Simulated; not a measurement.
# VPbO3, a composed functional +U: a self-consistent calculation at fixed positions

Program: an electronic-structure code (development build), plane waves with its own PAW datasets. The cell is a slab in vacuum. It was generated, and needn't be a real material.

## Input

Lengths are in Å, energies in eV and positions fractional. Keys for the starting density, mixing and convergence are left out.

```yaml
crystal:
  lattice:
    - [3.872535, 0.0, 0.0]
    - [0.015988, 3.857728, 0.0]
    - [0.0, 0.0, 20.35562809]
  atoms:
    - { symbol: V, position: [0.010018, 0.030512, 0.43438987] }
    - { symbol: Pb, position: [0.527091, 0.539136, 0.58242507] }
    - { symbol: O, position: [0.477977, 0.990981, 0.41757493] }
    - { symbol: O, position: [0.101863, 0.455511, 0.42486421] }
    - { symbol: O, position: [0.050192, 0.096903, 0.52773273] }
kpoints:
  mp_grid: { grid: [5, 5, 1], shift: [0.0, 0.0, 0.0] }
magnetization:
  spin_polarized: true
scf:
  occupations: { method: fermi_dirac, width: 0.0313 }
hamiltonian:
  pseudopotentials: { kind: paw }
  xc: { exchange: { rpbe: 0.13, b88: 0.87 }, correlation: lyp }
  hubbard:
    projectors: all-electron-ortho-atomic
    sites: [{ species: V, l: d, u_eff: 4.14 }]
efield:
  axis: 3
  dipole_correction: true
  amplitude: -0.233
basis:
  ecutwfc: 420
```

## Result

- Free energy: -16553.0311 eV per cell, -3310.6062 eV per atom (its zero depends on the PAW datasets)
- Energy extrapolated to zero smearing: -16553.0276 eV per cell
- Valence electrons: 45
- k-points at the start of the run: 13
- Spin: collinear
- Total spin moment of the cell: about 0.3 μB

Electrons near each atom are the smooth valence density's integral over a sphere (radii in Å: V 1.40, Pb 1.40, O 0.95). The spheres may overlap, only waves up to 11 Å⁻¹ are summed, and the values aren't ionic charges. The spin moments are the program's own, from other spheres that don't overlap.

| Atom | Electrons | Spin moment, μB |
|---|---|---|
| V 1 | 13.14 | 0.66 |
| Pb 2 | 11.72 | 0.01 |
| O 3 | 5.58 | -0.34 |
| O 4 | 5.66 | -0.20 |
| O 5 | 5.51 | -0.04 |

Eigenvalues of the Hubbard occupation matrices (spin up; spin down):

- V 1 3d: 0.26 0.30 0.32 0.40 0.79; 0.12 0.18 0.19 0.25 0.33

Long-wave Fourier components of the smooth valence density, as its integral over the cell times exp(-iG·r), in electrons:

| h k l | d, Å | Re | Im |
|---|---|---|---|
| 0 0 1 | 20.356 | -40.1 | -2.99 |
| 0 0 2 | 10.178 | 27.0 | 5.67 |
| 0 0 3 | 6.785 | -9.97 | -7.42 |
| 0 0 4 | 5.089 | -6.10 | 7.62 |
| 0 0 5 | 4.071 | 17.4 | -5.96 |
| 1 0 0 | 3.873 | 4.13 | -4.39 |
| 0 1 0 | 3.858 | 4.69 | -3.67 |
| 1 0 1 | 3.804 | -7.17 | -2.51 |
| 1 0 -1 | 3.804 | -2.26 | 10.6 |
| 0 1 1 | 3.790 | -6.74 | -3.86 |
| 0 1 -1 | 3.790 | -3.09 | 11.1 |
| 1 0 2 | 3.619 | 10.2 | 8.13 |
| 1 0 -2 | 3.619 | 1.91 | -14.5 |
| 0 1 2 | 3.607 | 8.42 | 9.23 |

This state isn't known to be the ground state.
